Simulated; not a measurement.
# Mn2O4H4, PBE +U: a self-consistent calculation at fixed positions

Program: an electronic-structure code (development build), plane waves with its own PAW datasets. The cell matches entry 1548809 of the Crystallography Open Database, at 1.006 times its volume per atom.

## Input

Lengths are in Å, energies in eV and positions fractional. Keys for the starting density, mixing and convergence are left out.

```yaml
crystal:
  lattice:
    - [1.62837381, 2.82042361, 0.0]
    - [4.88512143, -2.82042361, 0.0]
    - [0.0, 0.0, 4.48930134]
  symmetry: { detect: false, time_reversal: true }
  atoms:
    - { symbol: Mn, position: [0.0, 0.0, 0.0], spin: 4.5 }
    - { symbol: Mn, position: [0.5, 0.5, 0.0], spin: 4.5 }
    - { symbol: O, position: [0.0, 0.3333, 0.226] }
    - { symbol: O, position: [0.5, 0.8333, 0.226] }
    - { symbol: O, position: [0.0, 0.6667, 0.774] }
    - { symbol: O, position: [0.5, 0.1667, 0.774] }
    - { symbol: H, position: [0.0, 0.3333, 0.446] }
    - { symbol: H, position: [0.5, 0.8333, 0.446] }
    - { symbol: H, position: [0.0, 0.6667, 0.554] }
    - { symbol: H, position: [0.5, 0.1667, 0.554] }
kpoints:
  mp_grid: { grid: [6, 3, 4], shift: [0.5, 0.0, 0.5] }
magnetization:
  spin_polarized: true
scf:
  occupations: { method: cold, width: 0.0262 }
  lower_state_search: standard
hamiltonian:
  pseudopotentials: { kind: paw }
  xc: pbe
  hubbard:
    projectors: all-electron-ortho-atomic
    sites: [{ species: Mn, l: d, u_eff: 5.45 }]
basis:
  ecutwfc: 420
```

## Result

- Free energy: -10130.1058 eV per cell, -1013.0106 eV per atom (its zero depends on the PAW datasets)
- Energy extrapolated to zero smearing: -10130.1058 eV per cell
- Valence electrons: 58
- k-points at the start of the run: 36
- Spin: collinear
- Total spin moment of the cell: about 0.0 μB

Electrons near each atom are the smooth valence density's integral over a sphere (radii in Å: Mn 1.40, O 0.95, H 0.66). The spheres may overlap, only waves up to 11 Å⁻¹ are summed, and the values aren't ionic charges. The spin moments are the program's own, from other spheres that don't overlap.

| Atom | Electrons | Spin moment, μB |
|---|---|---|
| Mn 1 | 14.30 | 4.22 |
| Mn 2 | 14.30 | -4.22 |
| O 3 | 5.89 | -0.01 |
| O 4 | 5.89 | 0.01 |
| O 5 | 5.89 | -0.01 |
| O 6 | 5.89 | 0.01 |
| H 7 | 1.01 | 0.00 |
| H 8 | 1.01 | 0.00 |
| H 9 | 1.01 | 0.00 |
| H 10 | 1.01 | 0.00 |

Long-wave Fourier components of the smooth valence density, as its integral over the cell times exp(-iG·r), in electrons:

| h k l | d, Å | Re | Im |
|---|---|---|---|
| 0 0 1 | 4.489 | 25.3 | 0.00 |
| 0 2 0 | 2.820 | 10.3 | 0.00 |
| 1 1 0 | 2.820 | 10.3 | 0.00 |
| 1 -1 0 | 2.820 | 10.3 | 0.00 |
| 0 2 1 | 2.388 | 30.9 | 0.00 |
| 0 2 -1 | 2.388 | 4.03 | 0.00 |
| 1 1 1 | 2.388 | 4.02 | 0.00 |
| 1 1 -1 | 2.388 | 30.9 | 0.00 |
| 1 -1 1 | 2.388 | 30.9 | 0.00 |
| 1 -1 -1 | 2.388 | 4.02 | 0.00 |
| 0 0 2 | 2.245 | 4.36 | 0.00 |
| 0 2 2 | 1.756 | 19.5 | 0.00 |
| 0 2 -2 | 1.756 | 15.7 | 0.00 |
| 1 1 2 | 1.756 | 15.7 | 0.00 |

This state isn't known to be the ground state.
